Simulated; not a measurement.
# Ba2BiIrO6, PBE: a self-consistent calculation at fixed positions

Program: an electronic-structure code (development build), plane waves with its own PAW datasets. The cell is a crystal's, with a point defect. It was generated, and needn't be a real material.

## Input

Lengths are in Å, energies in eV and positions fractional. Keys for the starting density, mixing and convergence are left out.

```yaml
crystal:
  lattice:
    - [-0.034362, 3.902237, 4.185893]
    - [4.122187, -0.149387, 4.300919]
    - [3.961277, 3.856353, 0.011523]
  atoms:
    - { symbol: Ba, position: [0.260762, 0.242906, 0.27189] }
    - { symbol: Ba, position: [0.745173, 0.753961, 0.746436] }
    - { symbol: Bi, position: [0.974037, 0.989802, 0.020614] }
    - { symbol: Ir, position: [0.508362, 0.503132, 0.525359] }
    - { symbol: O, position: [0.763081, 0.256249, 0.267943] }
    - { symbol: O, position: [0.25524, 0.763622, 0.264533] }
    - { symbol: O, position: [0.229211, 0.772048, 0.769261] }
    - { symbol: O, position: [0.741298, 0.240911, 0.751162] }
    - { symbol: O, position: [0.25594, 0.257103, 0.755004] }
    - { symbol: O, position: [0.739879, 0.757853, 0.275553] }
kpoints:
  mp_grid: { grid: [4, 4, 4], shift: [0.5, 0.0, 0.5] }
magnetization:
  spin_polarized: false
scf:
  occupations: { method: fermi_dirac }
  lower_state_search: "off"
hamiltonian:
  pseudopotentials: { kind: paw }
  xc: pbe
basis:
  ecutwfc: 420
```

## Result

- Free energy: -39634.3931 eV per cell, -3963.4393 eV per atom (its zero depends on the PAW datasets)
- Energy extrapolated to zero smearing: -39634.3114 eV per cell
- Valence electrons: 88
- k-points at the start of the run: 32
- Spin: not polarised

Electrons near each atom are the smooth valence density's integral over a sphere (radii in Å: Ba 1.40, Bi 1.40, Ir 1.40, O 0.95). The spheres may overlap, only waves up to 11 Å⁻¹ are summed, and the values aren't ionic charges.

| Atom | Electrons |
|---|---|
| Ba 1 | 7.43 |
| Ba 2 | 7.44 |
| Bi 3 | 13.61 |
| Ir 4 | 16.47 |
| O 5 | 5.70 |
| O 6 | 5.71 |
| O 7 | 5.79 |
| O 8 | 5.87 |
| O 9 | 5.63 |
| O 10 | 5.78 |

Long-wave Fourier components of the smooth valence density, as its integral over the cell times exp(-iG·r), in electrons:

| h k l | d, Å | Re | Im |
|---|---|---|---|
| 0 1 0 | 4.874 | -0.48 | 0.90 |
| 1 0 0 | 4.701 | -2.85 | 2.42 |
| 1 1 1 | 4.635 | -2.90 | 4.03 |
| 0 0 1 | 4.622 | -4.25 | 0.80 |
| 1 1 0 | 4.235 | 21.8 | 1.14 |
| 0 1 1 | 4.054 | 21.8 | -2.38 |
| 1 0 1 | 3.950 | 21.7 | -2.84 |
| 1 2 1 | 2.973 | 15.0 | 1.84 |
| 0 1 -1 | 2.924 | 14.6 | 2.73 |
| 1 -1 0 | 2.900 | 14.7 | -0.40 |
| 1 0 -1 | 2.886 | 14.3 | 1.77 |
| 2 1 1 | 2.854 | 13.5 | -1.21 |
| 1 1 2 | 2.763 | 12.9 | -2.95 |
| 1 2 0 | 2.578 | -0.31 | 2.61 |

This state isn't known to be the ground state.
